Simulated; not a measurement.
# Yb4Ge8Ir4, a composed functional: a self-consistent calculation at fixed positions

Program: an electronic-structure code (development build), plane waves with its own PAW datasets. The cell is a known structure type with other elements put in, at an estimated volume. It was generated, and needn't be a real material.

## Input

Lengths are in Å, energies in eV and positions fractional. Keys for the starting density, mixing and convergence are left out.

```yaml
crystal:
  lattice:
    - [0.0, 0.0, 8.654872]
    - [4.164396, 0.0, 0.0]
    - [2.082198, 7.842127, -4.327436]
  atoms:
    - { symbol: Yb, position: [0.2543, 0.0, 0.0] }
    - { symbol: Yb, position: [0.7457, 0.0, 0.0] }
    - { symbol: Ge, position: [0.0866, 0.4134, 0.1732] }
    - { symbol: Ge, position: [0.9134, 0.5866, 0.8268] }
    - { symbol: Ge, position: [0.5768, 0.4232, 0.1536] }
    - { symbol: Ge, position: [0.4232, 0.5768, 0.8464] }
    - { symbol: Yb, position: [0.7176, 0.7824, 0.4352] }
    - { symbol: Yb, position: [0.2824, 0.2176, 0.5648] }
    - { symbol: Ge, position: [0.6371, 0.2059, 0.5882] }
    - { symbol: Ge, position: [0.0489, 0.7941, 0.4118] }
    - { symbol: Ge, position: [0.3629, 0.7941, 0.4118] }
    - { symbol: Ge, position: [0.9511, 0.2059, 0.5882] }
    - { symbol: Ir, position: [0.3761, 0.3554, 0.2892] }
    - { symbol: Ir, position: [0.0869, 0.6446, 0.7108] }
    - { symbol: Ir, position: [0.6239, 0.6446, 0.7108] }
    - { symbol: Ir, position: [0.9131, 0.3554, 0.2892] }
kpoints:
  mp_grid: { grid: [3, 5, 3], shift: [0.0, 0.5, 0.0] }
magnetization:
  spin_polarized: false
scf:
  occupations: { method: fermi_dirac, width: 0.0528 }
  lower_state_search: "off"
hamiltonian:
  pseudopotentials: { kind: paw }
  xc:
    exchange: { pbe: { weight: 1.0, kappa: 0.777, mu: 0.2635 } }
    correlation: pbe
basis:
  ecutwfc: 420
```

## Result

- Free energy: -137933.6263 eV per cell, -8620.8516 eV per atom (its zero depends on the PAW datasets)
- Energy extrapolated to zero smearing: -137933.5455 eV per cell
- Valence electrons: 276
- k-points at the start of the run: 16
- Spin: not polarised

Electrons near each atom are the smooth valence density's integral over a sphere (radii in Å: Yb 1.40, Ge 1.40, Ir 1.40). The spheres may overlap, only waves up to 11 Å⁻¹ are summed, and the values aren't ionic charges.

| Atom | Electrons |
|---|---|
| Yb 1 | 22.00 |
| Yb 2 | 22.00 |
| Ge 3 | 13.75 |
| Ge 4 | 13.75 |
| Ge 5 | 13.18 |
| Ge 6 | 13.18 |
| Yb 7 | 22.31 |
| Yb 8 | 22.31 |
| Ge 9 | 13.56 |
| Ge 10 | 13.56 |
| Ge 11 | 13.56 |
| Ge 12 | 13.56 |
| Ir 13 | 16.50 |
| Ir 14 | 16.50 |
| Ir 15 | 16.50 |
| Ir 16 | 16.50 |

Long-wave Fourier components of the smooth valence density, as its integral over the cell times exp(-iG·r), in electrons:

| h k l | d, Å | Re | Im |
|---|---|---|---|
| 0 0 1 | 7.842 | -29.2 | 0.00 |
| 1 0 0 | 7.578 | 1.24 | 0.00 |
| 1 0 -1 | 7.578 | 1.24 | 0.00 |
| 1 0 1 | 4.475 | -7.25 | 0.00 |
| 1 0 -2 | 4.475 | -7.25 | 0.00 |
| 2 0 -1 | 4.327 | -22.7 | 0.00 |
| 0 1 0 | 4.025 | -12.0 | 0.00 |
| 0 1 1 | 4.025 | -12.0 | 0.00 |
| 0 0 2 | 3.921 | 19.3 | 0.00 |
| 2 0 0 | 3.789 | -22.8 | 0.00 |
| 2 0 -2 | 3.789 | -22.8 | 0.00 |
| 1 1 0 | 3.753 | -19.7 | 0.00 |
| 1 -1 -1 | 3.753 | -19.7 | 0.00 |
| 1 1 1 | 3.385 | 15.4 | 0.00 |

This state isn't known to be the ground state.
